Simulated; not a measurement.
# Lu2Rb2O2, r2SCANh: a self-consistent calculation at fixed positions

Program: an electronic-structure code (development build), plane waves with its own PAW datasets. The cell is a known structure type with other elements put in, then strained and with its atoms displaced. It was generated, and needn't be a real material.

## Input

Lengths are in Å, energies in eV and positions fractional. Keys for the starting density, mixing and convergence are left out.

```yaml
crystal:
  lattice:
    - [4.195644, 0.080285, -0.03243]
    - [0.080285, 4.057339, 0.106874]
    - [-0.071966, 0.237163, 8.624362]
  atoms:
    - { symbol: Lu, position: [0.730222, 0.692398, 0.371855] }
    - { symbol: Lu, position: [0.229586, 0.24056, 0.640778] }
    - { symbol: Rb, position: [0.224474, 0.252138, 0.172081] }
    - { symbol: Rb, position: [0.72668, 0.73729, 0.829073] }
    - { symbol: O, position: [0.764305, 0.267654, 0.485727] }
    - { symbol: O, position: [0.253432, 0.76949, 0.488912] }
kpoints:
  mp_grid: { grid: [3, 3, 1], shift: [0, 0, 0] }
magnetization:
  spin_polarized: false
scf:
  occupations: { method: fermi_dirac }
hamiltonian:
  pseudopotentials: { kind: paw }
  xc: r2scanh
basis:
  ecutwfc: 500
```

## Result

The hybrid ran on the mesh above. Its free energy and density were then corrected to a 4×5×2 mesh, by adding the change that an r2SCAN run showed between the two meshes.

- Free energy: -37178.1203 eV per cell, -6196.3534 eV per atom (its zero depends on the PAW datasets)
- Valence electrons: 80
- k-points at the start of the run: 5
- Spin: not polarised

Electrons near each atom are the smooth valence density's integral over a sphere (radii in Å: Lu 1.40, Rb 1.40, O 0.95). The spheres may overlap, only waves up to 11 Å⁻¹ are summed, and the values aren't ionic charges.

| Atom | Electrons |
|---|---|
| Lu 1 | 23.14 |
| Lu 2 | 22.72 |
| Rb 3 | 7.53 |
| Rb 4 | 7.55 |
| O 5 | 5.76 |
| O 6 | 5.67 |

Long-wave Fourier components of the smooth valence density, as its integral over the cell times exp(-iG·r), in electrons:

| h k l | d, Å | Re | Im |
|---|---|---|---|
| 0 0 1 | 8.614 | -35.1 | 0.26 |
| 0 0 2 | 4.307 | -0.80 | 2.23 |
| 1 0 0 | 4.193 | 0.53 | 0.07 |
| 0 1 0 | 4.051 | -6.34 | -1.20 |
| 1 0 -1 | 3.796 | -19.9 | -3.39 |
| 0 1 1 | 3.745 | 22.3 | 5.18 |
| 1 0 1 | 3.744 | 19.4 | 1.15 |
| 0 1 -1 | 3.591 | -14.8 | -5.76 |
| 0 1 2 | 3.034 | -39.3 | -4.44 |
| 1 0 -2 | 3.031 | 40.6 | 7.92 |
| 1 0 2 | 2.978 | -40.4 | -2.51 |
| 1 1 0 | 2.973 | -31.1 | -14.4 |
| 0 1 -2 | 2.874 | 38.4 | 9.81 |
| 0 0 3 | 2.871 | 10.3 | -5.33 |

This state isn't known to be the ground state.
